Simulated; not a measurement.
# BiAs2S5SeTl2, r2SCAN: a self-consistent calculation at fixed positions

Program: an electronic-structure code (development build), plane waves with its own PAW datasets. The cell is a crystal's, with a point defect. It was generated, and needn't be a real material.

## Input

Lengths are in Å, energies in eV and positions fractional. Keys for the starting density, mixing and convergence are left out.

```yaml
crystal:
  lattice:
    - [3.269803, 5.723651, 0.13988]
    - [-3.454369, 5.830211, 0.082316]
    - [0.061737, 0.137586, 7.237118]
  atoms:
    - { symbol: Bi, position: [0.01707, 0.97592, 0.968522] }
    - { symbol: As, position: [0.336038, 0.333803, 0.073274] }
    - { symbol: As, position: [0.64909, 0.669224, 0.949257] }
    - { symbol: S, position: [0.110183, 0.213129, 0.229947] }
    - { symbol: S, position: [0.67001, 0.127712, 0.22723] }
    - { symbol: S, position: [0.224705, 0.661596, 0.224251] }
    - { symbol: S, position: [0.909708, 0.760758, 0.793061] }
    - { symbol: Se, position: [0.356658, 0.874522, 0.77385] }
    - { symbol: S, position: [0.791214, 0.319266, 0.778943] }
    - { symbol: Tl, position: [0.341588, 0.304744, 0.608294] }
    - { symbol: Tl, position: [0.652429, 0.664726, 0.411615] }
kpoints:
  mp_grid: { grid: [3, 3, 3], shift: [0.5, 0.5, 0.5] }
magnetization:
  spin_polarized: false
scf:
  occupations: { method: gaussian, width: 0.0391 }
  lower_state_search: "off"
hamiltonian:
  pseudopotentials: { kind: paw }
  xc: r2scan
basis:
  ecutwfc: 500
```

## Result

- Free energy: -55064.9700 eV per cell, -5005.9064 eV per atom (its zero depends on the PAW datasets)
- Energy extrapolated to zero smearing: -55064.9641 eV per cell
- Valence electrons: 117
- k-points at the start of the run: 14
- Spin: not polarised

Electrons near each atom are the smooth valence density's integral over a sphere (radii in Å: Bi 1.40, As 1.40, S 1.32, Se 1.40, Tl 1.40). The spheres may overlap, only waves up to 11 Å⁻¹ are summed, and the values aren't ionic charges.

| Atom | Electrons |
|---|---|
| Bi 1 | 13.09 |
| As 2 | 14.17 |
| As 3 | 14.13 |
| S 4 | 5.29 |
| S 5 | 5.32 |
| S 6 | 5.34 |
| S 7 | 5.46 |
| Se 8 | 15.44 |
| S 9 | 5.33 |
| Tl 10 | 11.15 |
| Tl 11 | 11.15 |

Long-wave Fourier components of the smooth valence density, as its integral over the cell times exp(-iG·r), in electrons:

| h k l | d, Å | Re | Im |
|---|---|---|---|
| 0 0 1 | 7.232 | 26.4 | 11.1 |
| 0 1 0 | 5.891 | 0.25 | 7.43 |
| 1 1 0 | 5.771 | -4.46 | -10.6 |
| 1 0 0 | 5.728 | -15.6 | -9.67 |
| 1 1 1 | 4.599 | 23.0 | 1.96 |
| 0 1 1 | 4.577 | -4.09 | 13.3 |
| 1 0 1 | 4.568 | 9.63 | -5.61 |
| 0 1 -1 | 4.559 | 18.8 | -5.88 |
| 1 1 -1 | 4.428 | -4.76 | -1.78 |
| 1 0 -1 | 4.417 | 4.00 | 1.00 |
| 0 0 2 | 3.616 | 1.95 | 4.32 |
| 1 2 0 | 3.387 | 45.2 | -1.27 |
| 1 -1 0 | 3.360 | 28.5 | -2.65 |
| 2 1 0 | 3.294 | 30.8 | 8.73 |

This state isn't known to be the ground state.
